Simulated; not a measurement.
# F6CrHg, PBE +U: a self-consistent calculation at fixed positions

Program: an electronic-structure code (development build), plane waves with its own PAW datasets. The cell is strained, with displaced atoms. It was generated, and needn't be a real material.

## Input

Lengths are in Å, energies in eV and positions fractional. Keys for the starting density, mixing and convergence are left out.

```yaml
crystal:
  lattice:
    - [5.286119, -0.000385, 0.002411]
    - [-2.643393, 4.584821, -0.001401]
    - [0.002458, -3.056624, 4.916633]
  atoms:
    - { symbol: F, position: [0.290704, 0.83899, 0.763123] }
    - { symbol: F, position: [0.923596, 0.184889, 0.793402] }
    - { symbol: F, position: [0.614229, 0.526897, 0.765855] }
    - { symbol: F, position: [0.773977, 0.171853, 0.220595] }
    - { symbol: F, position: [0.061958, 0.824939, 0.195335] }
    - { symbol: F, position: [0.366479, 0.442544, 0.195172] }
    - { symbol: Cr, position: [0.014044, 0.005808, 0.97153] }
    - { symbol: Hg, position: [0.515448, 0.982186, 0.48239] }
kpoints:
  mp_grid: { grid: [4, 5, 4], shift: [0.5, 0.5, 0.5] }
magnetization:
  spin_polarized: true
  magnetic_field: -296.4
scf:
  occupations: { method: fermi_dirac }
hamiltonian:
  pseudopotentials: { kind: paw }
  xc: pbe
  hubbard:
    projectors: all-electron-ortho-atomic
    sites: [{ species: Cr, l: d, u: 6.35, j: 0.69 }]
basis:
  ecutwfc: 420
```

## Result

- Free energy: -22036.1838 eV per cell, -2754.5230 eV per atom (its zero depends on the PAW datasets)
- Energy extrapolated to zero smearing: -22036.1081 eV per cell
- Valence electrons: 76
- k-points at the start of the run: 40
- Spin: collinear
- Total spin moment of the cell: about -2.1 μB

Electrons near each atom are the smooth valence density's integral over a sphere (radii in Å: F 0.96, Cr 1.40, Hg 1.40). The spheres may overlap, only waves up to 11 Å⁻¹ are summed, and the values aren't ionic charges. The spin moments are the program's own, from other spheres that don't overlap.

| Atom | Electrons | Spin moment, μB |
|---|---|---|
| F 1 | 6.60 | 0.15 |
| F 2 | 6.69 | 0.07 |
| F 3 | 6.62 | 0.13 |
| F 4 | 6.60 | 0.14 |
| F 5 | 6.62 | 0.13 |
| F 6 | 6.70 | 0.06 |
| Cr 7 | 13.52 | -2.32 |
| Hg 8 | 18.27 | 0.17 |

Eigenvalues of the Hubbard occupation matrices (spin up; spin down):

- Cr 7 3d: 0.05 0.06 0.07 0.17 0.21; 0.22 0.26 0.95 0.96 0.97

Long-wave Fourier components of the smooth valence density, as its integral over the cell times exp(-iG·r), in electrons:

| h k l | d, Å | Re | Im |
|---|---|---|---|
| 0 0 1 | 4.917 | 3.52 | 0.78 |
| 0 1 -1 | 4.378 | -1.92 | -2.70 |
| 1 0 0 | 4.374 | -2.75 | 0.65 |
| 1 -1 0 | 4.373 | -4.27 | 4.14 |
| 0 1 0 | 3.893 | 24.4 | -0.27 |
| 1 -1 1 | 3.892 | 25.4 | -1.19 |
| 1 0 -1 | 3.889 | 27.2 | -2.97 |
| 0 1 -2 | 2.873 | 18.5 | -4.97 |
| 1 0 1 | 2.873 | 20.9 | -2.34 |
| 1 -1 -1 | 2.871 | 21.3 | -3.57 |
| 1 -2 1 | 2.646 | 1.21 | -1.35 |
| 1 1 -1 | 2.646 | 3.73 | -2.50 |
| 2 -1 0 | 2.643 | 8.18 | -3.58 |
| 1 -1 2 | 2.481 | -4.44 | -0.36 |

This state isn't known to be the ground state.
